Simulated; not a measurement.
# Ag2Cd4Ga2S8, revPBE: a self-consistent calculation at fixed positions

Program: an electronic-structure code (development build), plane waves with its own PAW datasets. The cell is strained, with displaced atoms. It was generated, and needn't be a real material.

## Input

Lengths are in Å, energies in eV and positions fractional. Keys for the starting density, mixing and convergence are left out.

```yaml
crystal:
  lattice:
    - [8.466643, 0.134638, -0.058316]
    - [0.114787, 6.691113, -0.174553]
    - [-0.047296, -0.166051, 6.767134]
  atoms:
    - { symbol: Ag, position: [0.000381, 0.373862, 0.485649] }
    - { symbol: Ag, position: [0.49561, 0.66855, 0.972366] }
    - { symbol: Cd, position: [0.23582, 0.810534, 0.514704] }
    - { symbol: Cd, position: [0.245497, 0.190939, 0.012075] }
    - { symbol: Cd, position: [0.726414, 0.820308, 0.505994] }
    - { symbol: Cd, position: [0.728699, 0.196923, 0.062764] }
    - { symbol: Ga, position: [0.497858, 0.325144, 0.521826] }
    - { symbol: Ga, position: [0.009451, 0.683935, 0.023415] }
    - { symbol: S, position: [0.255544, 0.168968, 0.398038] }
    - { symbol: S, position: [0.250781, 0.836651, 0.90554] }
    - { symbol: S, position: [0.752258, 0.196675, 0.393882] }
    - { symbol: S, position: [0.7443, 0.84348, 0.892581] }
    - { symbol: S, position: [0.981275, 0.675222, 0.341522] }
    - { symbol: S, position: [0.501549, 0.338803, 0.843823] }
    - { symbol: S, position: [0.514032, 0.64564, 0.385486] }
    - { symbol: S, position: [0.001451, 0.34075, 0.890014] }
kpoints:
  mp_grid: { grid: [2, 3, 3], shift: [0.0, 0.0, 0.5] }
magnetization:
  spin_polarized: false
scf:
  occupations: { method: fermi_dirac }
  lower_state_search: "off"
hamiltonian:
  pseudopotentials: { kind: paw }
  xc: revpbe
basis:
  ecutwfc: 420
```

## Result

- Free energy: -63051.2924 eV per cell, -3940.7058 eV per atom (its zero depends on the PAW datasets)
- Energy extrapolated to zero smearing: -63051.2918 eV per cell
- Valence electrons: 192
- k-points at the start of the run: 10
- Spin: not polarised

Electrons near each atom are the smooth valence density's integral over a sphere (radii in Å: Ag 1.40, Cd 1.40, Ga 1.40, S 1.32). The spheres may overlap, only waves up to 11 Å⁻¹ are summed, and the values aren't ionic charges.

| Atom | Electrons |
|---|---|
| Ag 1 | 18.16 |
| Ag 2 | 18.21 |
| Cd 3 | 18.63 |
| Cd 4 | 18.77 |
| Cd 5 | 18.80 |
| Cd 6 | 18.83 |
| Ga 7 | 12.12 |
| Ga 8 | 12.02 |
| S 9 | 5.32 |
| S 10 | 5.41 |
| S 11 | 5.48 |
| S 12 | 5.30 |
| S 13 | 5.55 |
| S 14 | 5.51 |
| S 15 | 5.41 |
| S 16 | 5.32 |

Long-wave Fourier components of the smooth valence density, as the integral over the cell of the density times exp(-iG·r), in electrons:

| h k l | d, Å | Re | Im |
|---|---|---|---|
| 1 0 0 | 8.463 | -3.44 | -0.56 |
| 0 0 1 | 6.760 | -1.24 | -4.94 |
| 0 1 0 | 6.682 | -4.97 | 1.53 |
| 1 1 0 | 5.329 | -2.44 | -4.94 |
| 1 0 -1 | 5.314 | -15.8 | 5.36 |
| 1 0 1 | 5.250 | -2.41 | -11.4 |
| 1 -1 0 | 5.163 | -4.50 | 4.45 |
| 0 1 -1 | 4.877 | 10.8 | -12.2 |
| 0 1 1 | 4.637 | -5.34 | -15.0 |
| 1 1 -1 | 4.287 | 4.45 | -1.25 |
| 2 0 0 | 4.231 | -11.4 | -12.6 |
| 1 -1 1 | 4.166 | 6.08 | 7.35 |
| 1 1 1 | 4.091 | 11.1 | -0.53 |
| 1 -1 -1 | 4.043 | 9.05 | -8.13 |

This state isn't known to be the ground state.
